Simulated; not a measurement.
# Au8Pt4, r2SCAN: a self-consistent calculation at fixed positions

Program: an electronic-structure code (development build), plane waves with its own PAW datasets. The cell is a known structure type with other elements put in, at an estimated volume. It was generated, and needn't be a real material.

## Input

Lengths are in Å, energies in eV and positions fractional. Keys for the starting density, mixing and convergence are left out.

```yaml
crystal:
  lattice:
    - [6.439288, 0.0, 0.0]
    - [0.0, 4.305364, 0.0]
    - [0.0, 0.0, 7.931753]
  atoms:
    - { symbol: Au, position: [0.988, 0.25, 0.671] }
    - { symbol: Au, position: [0.512, 0.75, 0.171] }
    - { symbol: Au, position: [0.488, 0.25, 0.829] }
    - { symbol: Au, position: [0.012, 0.75, 0.329] }
    - { symbol: Pt, position: [0.248, 0.25, 0.094] }
    - { symbol: Pt, position: [0.252, 0.75, 0.594] }
    - { symbol: Pt, position: [0.748, 0.25, 0.406] }
    - { symbol: Pt, position: [0.752, 0.75, 0.906] }
    - { symbol: Au, position: [0.86, 0.25, 0.08] }
    - { symbol: Au, position: [0.64, 0.75, 0.58] }
    - { symbol: Au, position: [0.36, 0.25, 0.42] }
    - { symbol: Au, position: [0.14, 0.75, 0.92] }
kpoints:
  mp_grid: { grid: [3, 4, 3], shift: [0.0, 0.0, 0.5] }
magnetization:
  spin_polarized: false
scf:
  occupations: { method: fermi_dirac }
  lower_state_search: "off"
hamiltonian:
  pseudopotentials: { kind: paw }
  xc: r2scan
basis:
  ecutwfc: 500
```

## Result

- Free energy: -155451.0186 eV per cell, -12954.2516 eV per atom (its zero depends on the PAW datasets)
- Energy extrapolated to zero smearing: -155450.9439 eV per cell
- Valence electrons: 224
- k-points at the start of the run: 12
- Spin: not polarised

Electrons near each atom are the smooth valence density's integral over a sphere (radii in Å: Au 1.40, Pt 1.40). The spheres may overlap, only waves up to 11 Å⁻¹ are summed, and the values aren't ionic charges.

| Atom | Electrons |
|---|---|
| Au 1 | 17.78 |
| Au 2 | 17.78 |
| Au 3 | 17.78 |
| Au 4 | 17.78 |
| Pt 5 | 17.09 |
| Pt 6 | 17.09 |
| Pt 7 | 17.09 |
| Pt 8 | 17.09 |
| Au 9 | 17.99 |
| Au 10 | 17.99 |
| Au 11 | 17.99 |
| Au 12 | 17.99 |

Long-wave Fourier components of the smooth valence density, as its integral over the cell times exp(-iG·r), in electrons:

| h k l | d, Å | Re | Im |
|---|---|---|---|
| 1 0 1 | 4.999 | 5.85 | 0.00 |
| 1 0 -1 | 4.999 | 5.85 | 0.00 |
| 0 0 2 | 3.966 | 19.7 | 0.00 |
| 0 1 1 | 3.784 | -6.82 | 0.00 |
| 0 1 -1 | 3.784 | 6.82 | 0.00 |
| 1 0 2 | 3.377 | -7.70 | 0.00 |
| 1 0 -2 | 3.377 | 7.70 | 0.00 |
| 1 1 1 | 3.262 | -6.75 | 0.00 |
| 1 1 -1 | 3.262 | -6.75 | 0.00 |
| 1 -1 1 | 3.262 | 6.75 | 0.00 |
| 1 -1 -1 | 3.262 | 6.75 | 0.00 |
| 2 0 0 | 3.220 | -6.39 | 0.00 |
| 2 0 1 | 2.983 | 15.3 | 0.00 |
| 2 0 -1 | 2.983 | -15.3 | 0.00 |

This state isn't known to be the ground state.
